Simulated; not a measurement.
# Hg2AuHf, PBE: a self-consistent calculation at fixed positions

Program: an electronic-structure code (development build), plane waves with its own PAW datasets. The cell is a known structure type with other elements put in, then strained and with its atoms displaced. It was generated, and needn't be a real material.

## Input

Lengths are in Å, energies in eV and positions fractional. Keys for the starting density, mixing and convergence are left out.

```yaml
crystal:
  lattice:
    - [-0.000432, 3.585965, 3.585657]
    - [3.590563, 0.002167, 3.583058]
    - [3.592812, 3.585614, -8.2e-05]
  atoms:
    - { symbol: Hg, position: [0.005042, 0.952268, 0.038151] }
    - { symbol: Hg, position: [0.734113, 0.745813, 0.779403] }
    - { symbol: Au, position: [0.532087, 0.43652, 0.511238] }
    - { symbol: Hf, position: [0.276798, 0.269027, 0.197575] }
kpoints:
  mp_grid: { grid: [4, 4, 4], shift: [0.0, 0.5, 0.5] }
magnetization:
  spin_polarized: false
scf:
  occupations: { method: fermi_dirac }
  lower_state_search: "off"
hamiltonian:
  pseudopotentials: { kind: paw }
  xc: pbe
basis:
  ecutwfc: 420
```

## Result

- Free energy: -56497.3528 eV per cell, -14124.3382 eV per atom (its zero depends on the PAW datasets)
- Energy extrapolated to zero smearing: -56497.3231 eV per cell
- Valence electrons: 85
- k-points at the start of the run: 32
- Spin: not polarised

Electrons near each atom are the smooth valence density's integral over a sphere (radii in Å: Hg 1.40, Au 1.40, Hf 1.40). The spheres may overlap, only waves up to 11 Å⁻¹ are summed, and the values aren't ionic charges.

| Atom | Electrons |
|---|---|
| Hg 1 | 18.63 |
| Hg 2 | 18.53 |
| Au 3 | 17.77 |
| Hf 4 | 23.66 |

Long-wave Fourier components of the smooth valence density, as its integral over the cell times exp(-iG·r), in electrons:

| h k l | d, Å | Re | Im |
|---|---|---|---|
| 1 0 0 | 4.143 | -3.88 | -2.41 |
| 0 0 1 | 4.143 | 9.89 | -6.80 |
| 1 1 1 | 4.143 | -0.83 | 3.66 |
| 0 1 0 | 4.139 | -1.64 | -6.01 |
| 0 1 1 | 3.592 | -5.82 | 3.43 |
| 1 0 1 | 3.585 | -6.41 | -9.35 |
| 1 1 0 | 3.584 | -5.55 | 10.1 |
| 1 0 -1 | 2.538 | 43.7 | -3.40 |
| 1 1 2 | 2.538 | 44.7 | 1.30 |
| 1 -1 0 | 2.537 | 43.9 | -8.97 |
| 1 2 1 | 2.536 | 44.3 | 6.82 |
| 2 1 1 | 2.536 | 46.1 | -2.26 |
| 0 1 -1 | 2.534 | 41.9 | 5.50 |
| 0 1 2 | 2.166 | -8.87 | -0.42 |

This state isn't known to be the ground state.
